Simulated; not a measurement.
# Th2S2O2, a composed functional: a self-consistent calculation at fixed positions

Program: an electronic-structure code (development build), plane waves with its own PAW datasets. The cell is a known structure type with other elements put in, at an estimated volume. It was generated, and needn't be a real material.

## Input

Lengths are in Å, energies in eV and positions fractional. Keys for the starting density, mixing and convergence are left out.

```yaml
crystal:
  lattice:
    - [3.919221, 0.0, 0.0]
    - [0.0, 3.919221, 0.0]
    - [0.0, 0.0, 6.847907]
  atoms:
    - { symbol: Th, position: [0.25, 0.25, 0.18955] }
    - { symbol: Th, position: [0.75, 0.75, 0.81045] }
    - { symbol: S, position: [0.25, 0.25, 0.6367] }
    - { symbol: S, position: [0.75, 0.75, 0.3633] }
    - { symbol: O, position: [0.75, 0.25, 0.0] }
    - { symbol: O, position: [0.25, 0.75, 0.0] }
kpoints:
  mp_grid: { grid: [3, 3, 2], shift: [0, 0, 0] }
magnetization:
  spin_polarized: false
scf:
  occupations: { method: fermi_dirac }
hamiltonian:
  pseudopotentials: { kind: paw }
  xc: { preset: r2scan0, exx: 0.275 }
basis:
  ecutwfc: 500
```

## Result

The hybrid ran on the mesh above. Its free energy and density were then corrected to a 5×5×3 mesh, by adding the change that an r2SCAN run showed between the two meshes.

- Free energy: -29444.3756 eV per cell, -4907.3959 eV per atom (its zero depends on the PAW datasets)
- Valence electrons: 48
- k-points at the start of the run: 6
- Spin: not polarised

Electrons near each atom are the smooth valence density's integral over a sphere (radii in Å: Th 1.40, S 1.32, O 0.95). The spheres may overlap, only waves up to 11 Å⁻¹ are summed, and the values aren't ionic charges.

| Atom | Electrons |
|---|---|
| Th 1 | 8.48 |
| Th 2 | 8.48 |
| S 3 | 5.46 |
| S 4 | 5.46 |
| O 5 | 5.87 |
| O 6 | 5.87 |

Long-wave Fourier components of the smooth valence density, as its integral over the cell times exp(-iG·r), in electrons:

| h k l | d, Å | Re | Im |
|---|---|---|---|
| 0 0 1 | 6.848 | 11.5 | 0.00 |
| 0 0 2 | 3.424 | 1.82 | 0.00 |
| 0 1 1 | 3.401 | -3.82 | 0.00 |
| 0 1 -1 | 3.401 | 3.82 | 0.00 |
| 1 0 1 | 3.401 | -3.82 | 0.00 |
| 1 0 -1 | 3.401 | 3.82 | 0.00 |
| 1 1 0 | 2.771 | -2.37 | 0.00 |
| 1 -1 0 | 2.771 | 2.37 | 0.00 |
| 0 1 2 | 2.579 | -7.60 | 0.00 |
| 0 1 -2 | 2.579 | 7.60 | 0.00 |
| 1 0 2 | 2.579 | -7.60 | 0.00 |
| 1 0 -2 | 2.579 | 7.60 | 0.00 |
| 1 1 1 | 2.569 | 8.72 | 0.00 |
| 1 1 -1 | 2.569 | 8.72 | 0.00 |

This state isn't known to be the ground state.
